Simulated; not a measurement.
# Sb4Bi4, r2SCAN with spin-orbit coupling: a self-consistent calculation at fixed positions

Program: an electronic-structure code (development build), plane waves with its own PAW datasets. The cell is a known structure type with other elements put in, at an estimated volume. It was generated, and needn't be a real material.

## Input

Lengths are in Å, energies in eV and positions fractional. Keys for the starting density, mixing and convergence are left out.

```yaml
crystal:
  lattice:
    - [12.453918, 0.0, 0.0]
    - [0.0, 4.455686, 0.0]
    - [0.0, 0.0, 4.666919]
  atoms:
    - { symbol: Sb, position: [0.122, 0.25, 0.0981] }
    - { symbol: Sb, position: [0.378, 0.75, 0.5981] }
    - { symbol: Sb, position: [0.622, 0.25, 0.4019] }
    - { symbol: Sb, position: [0.878, 0.75, 0.9019] }
    - { symbol: Bi, position: [0.8507, 0.25, 0.479] }
    - { symbol: Bi, position: [0.6493, 0.75, 0.979] }
    - { symbol: Bi, position: [0.3507, 0.25, 0.021] }
    - { symbol: Bi, position: [0.1493, 0.75, 0.521] }
kpoints:
  mp_grid: { grid: [2, 4, 4], shift: [0.5, 0.5, 0.5] }
magnetization:
  noncollinear: true
  spin_orbit: true
scf:
  occupations: { method: fermi_dirac }
hamiltonian:
  pseudopotentials: { kind: paw_fr }
  xc: r2scan
basis:
  ecutwfc: 500
```

## Result

- Free energy: -75462.1028 eV per cell, -9432.7628 eV per atom (its zero depends on the PAW datasets)
- Energy extrapolated to zero smearing: -75462.0913 eV per cell
- Valence electrons: 120
- k-points at the start of the run: 4
- Spin: spinor wavefunctions, with every site's spin moment under 0.01 μB

Electrons near each atom are the smooth valence density's integral over a sphere (radii in Å: Sb 1.40, Bi 1.40). The spheres may overlap, only waves up to 11 Å⁻¹ are summed, and the values aren't ionic charges.

| Atom | Electrons |
|---|---|
| Sb 1 | 13.07 |
| Sb 2 | 13.07 |
| Sb 3 | 13.07 |
| Sb 4 | 13.07 |
| Bi 5 | 12.88 |
| Bi 6 | 12.88 |
| Bi 7 | 12.88 |
| Bi 8 | 12.88 |

Long-wave Fourier components of the smooth valence density, as its integral over the cell times exp(-iG·r), in electrons:

| h k l | d, Å | Re | Im |
|---|---|---|---|
| 2 0 0 | 6.227 | -13.2 | 0.00 |
| 1 0 1 | 4.370 | 1.52 | 0.00 |
| 1 0 -1 | 4.370 | 1.52 | 0.00 |
| 2 0 1 | 3.735 | -19.1 | 0.00 |
| 2 0 -1 | 3.735 | 19.1 | 0.00 |
| 2 1 0 | 3.624 | -4.75 | 0.00 |
| 2 -1 0 | 3.624 | 4.75 | 0.00 |
| 0 1 1 | 3.223 | -26.2 | 0.00 |
| 0 1 -1 | 3.223 | 26.2 | 0.00 |
| 1 1 1 | 3.120 | -47.1 | 0.00 |
| 1 1 -1 | 3.120 | -47.1 | 0.00 |
| 1 -1 1 | 3.120 | 47.1 | 0.00 |
| 1 -1 -1 | 3.120 | 47.1 | 0.00 |
| 4 0 0 | 3.114 | -63.4 | 0.00 |

This state isn't known to be the ground state.
